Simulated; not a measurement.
# Br2Cu6S6, r2SCAN +U: a self-consistent calculation at fixed positions

Program: an electronic-structure code (development build), plane waves with its own PAW datasets. The cell is a slab in vacuum. It was generated, and needn't be a real material.

## Input

Lengths are in Å, energies in eV and positions fractional. Keys for the starting density, mixing and convergence are left out.

```yaml
crystal:
  lattice:
    - [6.438125, 0.0, 0.0]
    - [-0.372523, 6.368309, 0.0]
    - [0.0, 0.0, 21.69095675]
  atoms:
    - { symbol: Br, position: [0.196922, 0.156231, 0.42847025], spin: 0.0 }
    - { symbol: Br, position: [0.733806, 0.730527, 0.60236788], spin: 0.0 }
    - { symbol: Cu, position: [0.399221, 0.492253, 0.42982347], spin: 1.0 }
    - { symbol: Cu, position: [0.161144, 0.355977, 0.50465494], spin: 1.0 }
    - { symbol: Cu, position: [0.503542, 0.20406, 0.46391089], spin: 1.0 }
    - { symbol: Cu, position: [0.509929, 0.405513, 0.59150121], spin: 1.0 }
    - { symbol: Cu, position: [0.749732, 0.539745, 0.49566274], spin: 1.0 }
    - { symbol: Cu, position: [0.415939, 0.682541, 0.53622945], spin: 1.0 }
    - { symbol: S, position: [0.08824, 0.685591, 0.4610348], spin: 0.0 }
    - { symbol: S, position: [0.271492, 0.107814, 0.58076485], spin: 0.0 }
    - { symbol: S, position: [0.766543, 0.358793, 0.39186838], spin: 0.0 }
    - { symbol: S, position: [0.816307, 0.22748, 0.54782015], spin: 0.0 }
    - { symbol: S, position: [0.571306, 0.828981, 0.43514077], spin: 0.0 }
    - { symbol: S, position: [0.229078, 0.508666, 0.60813162], spin: 0.0 }
kpoints:
  mp_grid: { grid: [3, 3, 1], shift: [0.0, 0.0, 0.0] }
magnetization:
  spin_polarized: true
scf:
  occupations: { method: cold, width: 0.2467 }
hamiltonian:
  pseudopotentials: { kind: paw }
  xc: r2scan
  hubbard:
    projectors: all-electron-ortho-atomic
    sites: [{ species: Cu, l: d, u_eff: 3.53 }]
efield:
  axis: 3
  dipole_correction: true
basis:
  ecutwfc: 500
```

## Result

- Free energy: -50800.0951 eV per cell, -3628.5782 eV per atom (its zero depends on the PAW datasets)
- Energy extrapolated to zero smearing: -50800.0945 eV per cell
- Valence electrons: 164
- k-points at the start of the run: 5
- Spin: collinear
- Total spin moment of the cell: about 4.1 μB

Electrons near each atom are the smooth valence density's integral over a sphere (radii in Å: Br 1.40, Cu 1.40, S 1.32). The spheres may overlap, only waves up to 11 Å⁻¹ are summed, and the values aren't ionic charges. The spin moments are the program's own, from other spheres that don't overlap.

| Atom | Electrons | Spin moment, μB |
|---|---|---|
| Br 1 | 6.53 | 0.06 |
| Br 2 | 6.10 | 0.11 |
| Cu 3 | 18.84 | 0.04 |
| Cu 4 | 19.09 | 0.18 |
| Cu 5 | 19.00 | 0.13 |
| Cu 6 | 19.04 | 0.10 |
| Cu 7 | 18.61 | 0.22 |
| Cu 8 | 18.76 | 0.09 |
| S 9 | 5.14 | 0.30 |
| S 10 | 5.06 | 0.29 |
| S 11 | 4.99 | 0.71 |
| S 12 | 5.15 | 0.42 |
| S 13 | 5.14 | 0.25 |
| S 14 | 5.44 | 0.16 |

Long-wave Fourier components of the smooth valence density, as its integral over the cell times exp(-iG·r), in electrons:

| h k l | d, Å | Re | Im |
|---|---|---|---|
| 0 0 1 | 21.691 | -150 | 4.24 |
| 0 0 2 | 10.845 | 114 | -5.07 |
| 0 0 3 | 7.230 | -69.0 | 1.13 |
| 1 0 0 | 6.427 | -52.1 | -15.6 |
| 0 1 0 | 6.368 | -63.3 | -22.8 |
| 1 0 1 | 6.162 | 46.5 | 12.1 |
| 1 0 -1 | 6.162 | 47.2 | 17.5 |
| 0 1 1 | 6.110 | 53.8 | 16.4 |
| 0 1 -1 | 6.110 | 62.0 | 25.1 |
| 1 0 2 | 5.529 | -31.6 | -8.79 |
| 1 0 -2 | 5.529 | -34.1 | -15.7 |
| 0 1 2 | 5.492 | -36.7 | -8.67 |
| 0 1 -2 | 5.492 | -51.0 | -21.9 |
| 0 0 4 | 5.423 | 28.7 | 6.22 |

This state isn't known to be the ground state.
